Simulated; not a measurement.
# Tm2Fe2C3, PBE: a self-consistent calculation at fixed positions

Program: an electronic-structure code (development build), plane waves with its own PAW datasets. The cell is a known structure type with other elements put in, at an estimated volume. It was generated, and needn't be a real material.

## Input

Lengths are in Å, energies in eV and positions fractional. Keys for the starting density, mixing and convergence are left out.

```yaml
crystal:
  lattice:
    - [0.0, 3.15982123, 0.0]
    - [5.5855659, -1.57991012, 0.0]
    - [2.12605355, 0.0, -4.98205181]
  atoms:
    - { symbol: Tm, position: [0.39147, 0.78294, 0.81937], spin: 2.0 }
    - { symbol: Tm, position: [0.60853, 0.21706, 0.18063], spin: -2.0 }
    - { symbol: Fe, position: [0.15766, 0.31532, 0.6741], spin: 4.0 }
    - { symbol: Fe, position: [0.84234, 0.68468, 0.3259], spin: -4.0 }
    - { symbol: C, position: [0.2512, 0.5024, 0.268], spin: 0.0 }
    - { symbol: C, position: [0.7488, 0.4976, 0.732], spin: 0.0 }
    - { symbol: C, position: [0.0, 0.0, 0.0], spin: 0.0 }
kpoints:
  mp_grid: { grid: [6, 4, 4], shift: [0.0, 0.0, 0.5] }
magnetization:
  spin_polarized: true
scf:
  occupations: { method: gaussian, width: 0.0598 }
hamiltonian:
  pseudopotentials: { kind: paw }
  xc: pbe
basis:
  ecutwfc: 420
```

## Result

- Free energy: -35537.3443 eV per cell, -5076.7635 eV per atom (its zero depends on the PAW datasets)
- Energy extrapolated to zero smearing: -35537.3184 eV per cell
- Valence electrons: 90
- k-points at the start of the run: 48
- Spin: collinear
- Total spin moment of the cell: about 0.0 μB

Electrons near each atom are the smooth valence density's integral over a sphere (radii in Å: Tm 1.40, Fe 1.40, C 1.06). The spheres may overlap, only waves up to 11 Å⁻¹ are summed, and the values aren't ionic charges. The spin moments are the program's own, from other spheres that don't overlap.

| Atom | Electrons | Spin moment, μB |
|---|---|---|
| Tm 1 | 21.14 | 1.49 |
| Tm 2 | 21.14 | -1.49 |
| Fe 3 | 16.49 | 0.24 |
| Fe 4 | 16.49 | -0.24 |
| C 5 | 3.88 | 0.01 |
| C 6 | 3.88 | -0.01 |
| C 7 | 3.84 | 0.00 |

Long-wave Fourier components of the smooth valence density, as its integral over the cell times exp(-iG·r), in electrons:

| h k l | d, Å | Re | Im |
|---|---|---|---|
| 0 1 0 | 5.137 | -6.54 | 0.00 |
| 0 0 1 | 4.982 | 6.38 | 0.00 |
| 0 1 1 | 4.588 | 0.79 | 0.00 |
| 0 1 -1 | 3.031 | 19.1 | 0.00 |
| 1 0 0 | 3.020 | -9.49 | 0.00 |
| 1 -1 0 | 3.020 | -9.49 | 0.00 |
| 0 2 1 | 2.768 | -28.1 | 0.00 |
| 1 0 1 | 2.726 | 15.7 | 0.00 |
| 1 -1 -1 | 2.726 | 15.7 | 0.00 |
| 0 1 2 | 2.695 | -30.8 | 0.00 |
| 0 2 0 | 2.569 | -34.3 | 0.00 |
| 0 0 2 | 2.491 | -31.4 | 0.00 |
| 1 0 -1 | 2.460 | -39.3 | 0.00 |
| 1 -1 1 | 2.460 | -39.3 | 0.00 |

This state isn't known to be the ground state. An open f shell has many self-consistent states, and a run often ends in a higher one.
